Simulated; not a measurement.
# Os2Ge2Sm, a composed functional: a self-consistent calculation at fixed positions

Program: an electronic-structure code (development build), plane waves with its own PAW datasets. The cell is a known structure type with other elements put in, then strained and with its atoms displaced. It was generated, and needn't be a real material.

## Input

Lengths are in Å, energies in eV and positions fractional. Keys for the starting density, mixing and convergence are left out.

```yaml
crystal:
  lattice:
    - [-0.022961, 4.138238, -0.015441]
    - [4.161621, -0.022961, 0.018066]
    - [2.047967, 2.075897, -4.91736]
  atoms:
    - { symbol: Os, position: [0.724814, 0.255085, 0.509415] }
    - { symbol: Os, position: [0.21314, 0.740675, 0.512275] }
    - { symbol: Ge, position: [0.377582, 0.38672, 0.268332] }
    - { symbol: Ge, position: [0.638279, 0.702973, 0.72508] }
    - { symbol: Sm, position: [0.979228, 0.006105, 0.993831] }
kpoints:
  mp_grid: { grid: [5, 5, 4], shift: [0.0, 0.5, 0.0] }
magnetization:
  spin_polarized: false
scf:
  occupations: { method: fermi_dirac }
  lower_state_search: "off"
hamiltonian:
  pseudopotentials: { kind: paw }
  xc: { exchange: pbe, correlation: none }
basis:
  ecutwfc: 420
```

## Result

- Free energy: -39162.6946 eV per cell, -7832.5389 eV per atom (its zero depends on the PAW datasets)
- Energy extrapolated to zero smearing: -39162.4434 eV per cell
- Valence electrons: 76
- k-points at the start of the run: 51
- Spin: not polarised

Electrons near each atom are the smooth valence density's integral over a sphere (radii in Å: Os 1.40, Ge 1.40, Sm 1.40). The spheres may overlap, only waves up to 11 Å⁻¹ are summed, and the values aren't ionic charges.

| Atom | Electrons |
|---|---|
| Os 1 | 15.41 |
| Os 2 | 15.31 |
| Ge 3 | 13.84 |
| Ge 4 | 14.22 |
| Sm 5 | 13.77 |

Long-wave Fourier components of the smooth valence density, as its integral over the cell times exp(-iG·r), in electrons:

| h k l | d, Å | Re | Im |
|---|---|---|---|
| 0 0 1 | 4.918 | -16.6 | 2.18 |
| 0 1 0 | 3.844 | -1.85 | 2.91 |
| 1 0 1 | 3.824 | -3.95 | 2.12 |
| 0 1 1 | 3.821 | -4.57 | 4.24 |
| 1 0 0 | 3.804 | -3.59 | 2.29 |
| 1 -1 0 | 2.950 | 9.11 | 2.54 |
| 1 1 1 | 2.918 | 8.85 | -7.28 |
| 0 1 -1 | 2.586 | 23.4 | -5.25 |
| 1 0 2 | 2.579 | 22.6 | 1.42 |
| 0 1 2 | 2.565 | 19.7 | -2.81 |
| 1 0 -1 | 2.561 | 20.9 | -0.53 |
| 1 -1 1 | 2.543 | 16.8 | 1.83 |
| 1 -1 -1 | 2.518 | 22.0 | 4.72 |
| 1 1 0 | 2.511 | 17.5 | 5.13 |

This state isn't known to be the ground state.
